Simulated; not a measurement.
# Na12F11N, r2SCAN: a self-consistent calculation at fixed positions

Program: an electronic-structure code (development build), plane waves with its own PAW datasets. The cell is a crystal's, with a point defect. It was generated, and needn't be a real material.

## Input

Lengths are in Å, energies in eV and positions fractional. Keys for the starting density, mixing and convergence are left out.

```yaml
crystal:
  lattice:
    - [0.0, 4.6804722, 4.6804722]
    - [4.6804722, 0.0, 4.6804722]
    - [7.0207083, 7.0207083, 0.0]
  atoms:
    - { symbol: Na, position: [0.0, 0.0, 0.0] }
    - { symbol: Na, position: [0.0, 0.0, 0.333333333] }
    - { symbol: Na, position: [0.013262083, 0.013262083, 0.657825278] }
    - { symbol: Na, position: [0.013262083, 0.486737917, 0.008841389] }
    - { symbol: Na, position: [0.0, 0.5, 0.333333333] }
    - { symbol: Na, position: [0.013262083, 0.486737917, 0.657825278] }
    - { symbol: Na, position: [0.486737917, 0.013262083, 0.008841389] }
    - { symbol: Na, position: [0.5, 0.0, 0.333333333] }
    - { symbol: Na, position: [0.486737917, 0.013262083, 0.657825278] }
    - { symbol: Na, position: [0.486737917, 0.486737917, 0.008841389] }
    - { symbol: Na, position: [0.5, 0.5, 0.333333333] }
    - { symbol: Na, position: [0.5, 0.5, 0.666666667] }
    - { symbol: F, position: [0.25, 0.25, 0.166666667] }
    - { symbol: F, position: [0.25, 0.25, 0.5] }
    - { symbol: F, position: [0.25, 0.25, 0.833333333] }
    - { symbol: F, position: [0.25, 0.75, 0.166666667] }
    - { symbol: F, position: [0.25, 0.75, 0.5] }
    - { symbol: F, position: [0.25, 0.75, 0.833333333] }
    - { symbol: F, position: [0.75, 0.25, 0.166666667] }
    - { symbol: F, position: [0.75, 0.25, 0.5] }
    - { symbol: F, position: [0.75, 0.25, 0.833333333] }
    - { symbol: F, position: [0.75, 0.75, 0.166666667] }
    - { symbol: F, position: [0.75, 0.75, 0.5] }
    - { symbol: "N", position: [0.75, 0.75, 0.833333333] }
kpoints:
  mp_grid: { grid: [4, 4, 3], shift: [0.0, 0.0, 0.0] }
magnetization:
  spin_polarized: true
  initial_magnetization: 2.0
scf:
  occupations: { method: fermi_dirac, width: 0.0452 }
hamiltonian:
  pseudopotentials: { kind: paw }
  xc: r2scan
basis:
  ecutwfc: 500
```

## Result

- Free energy: -27185.5693 eV per cell, -1132.7321 eV per atom (its zero depends on the PAW datasets)
- Energy extrapolated to zero smearing: -27185.5693 eV per cell
- Valence electrons: 190
- k-points at the start of the run: 17
- Spin: collinear
- Total spin moment of the cell: about 2.0 μB

Electrons near each atom are the smooth valence density's integral over a sphere (radii in Å: Na 1.40, F 0.96, N 1.02). The spheres may overlap, only waves up to 11 Å⁻¹ are summed, and the values aren't ionic charges. The spin moments are the program's own, from other spheres that don't overlap.

| Atom | Electrons | Spin moment, μB |
|---|---|---|
| Na 1 | 8.40 | 0.00 |
| Na 2 | 8.40 | 0.00 |
| Na 3 | 8.43 | 0.01 |
| Na 4 | 8.44 | 0.00 |
| Na 5 | 8.40 | 0.00 |
| Na 6 | 8.44 | 0.00 |
| Na 7 | 8.44 | 0.00 |
| Na 8 | 8.40 | 0.00 |
| Na 9 | 8.44 | 0.00 |
| Na 10 | 8.43 | 0.01 |
| Na 11 | 8.40 | 0.00 |
| Na 12 | 8.40 | 0.00 |
| F 13 | 6.76 | 0.00 |
| F 14 | 6.76 | 0.00 |
| F 15 | 6.74 | 0.01 |
| F 16 | 6.74 | 0.00 |
| F 17 | 6.74 | 0.00 |
| F 18 | 6.74 | 0.01 |
| F 19 | 6.74 | 0.00 |
| F 20 | 6.74 | 0.00 |
| F 21 | 6.74 | 0.01 |
| F 22 | 6.74 | 0.00 |
| F 23 | 6.74 | 0.00 |
| N 24 | 4.41 | 1.60 |

Long-wave Fourier components of the smooth valence density, as its integral over the cell times exp(-iG·r), in electrons:

| h k l | d, Å | Re | Im |
|---|---|---|---|
| 0 0 1 | 8.107 | -2.25 | -3.90 |
| 1 1 1 | 5.732 | 2.53 | 4.39 |
| 0 1 0 | 5.404 | 0.00 | -5.92 |
| 1 0 0 | 5.404 | 0.00 | -5.92 |
| 0 1 1 | 5.404 | 3.04 | -1.75 |
| 1 0 1 | 5.404 | 3.04 | -1.75 |
| 1 1 0 | 4.681 | 1.90 | 0.00 |
| 1 1 2 | 4.681 | -2.88 | 4.98 |
| 0 0 2 | 4.053 | 3.22 | -5.57 |
| 0 1 2 | 3.932 | 0.89 | 0.52 |
| 1 0 2 | 3.932 | 0.89 | 0.52 |
| 0 1 -1 | 3.932 | -3.62 | -2.09 |
| 1 0 -1 | 3.932 | -3.62 | -2.09 |
| 1 1 3 | 3.310 | -2.04 | 0.00 |

This state isn't known to be the ground state.
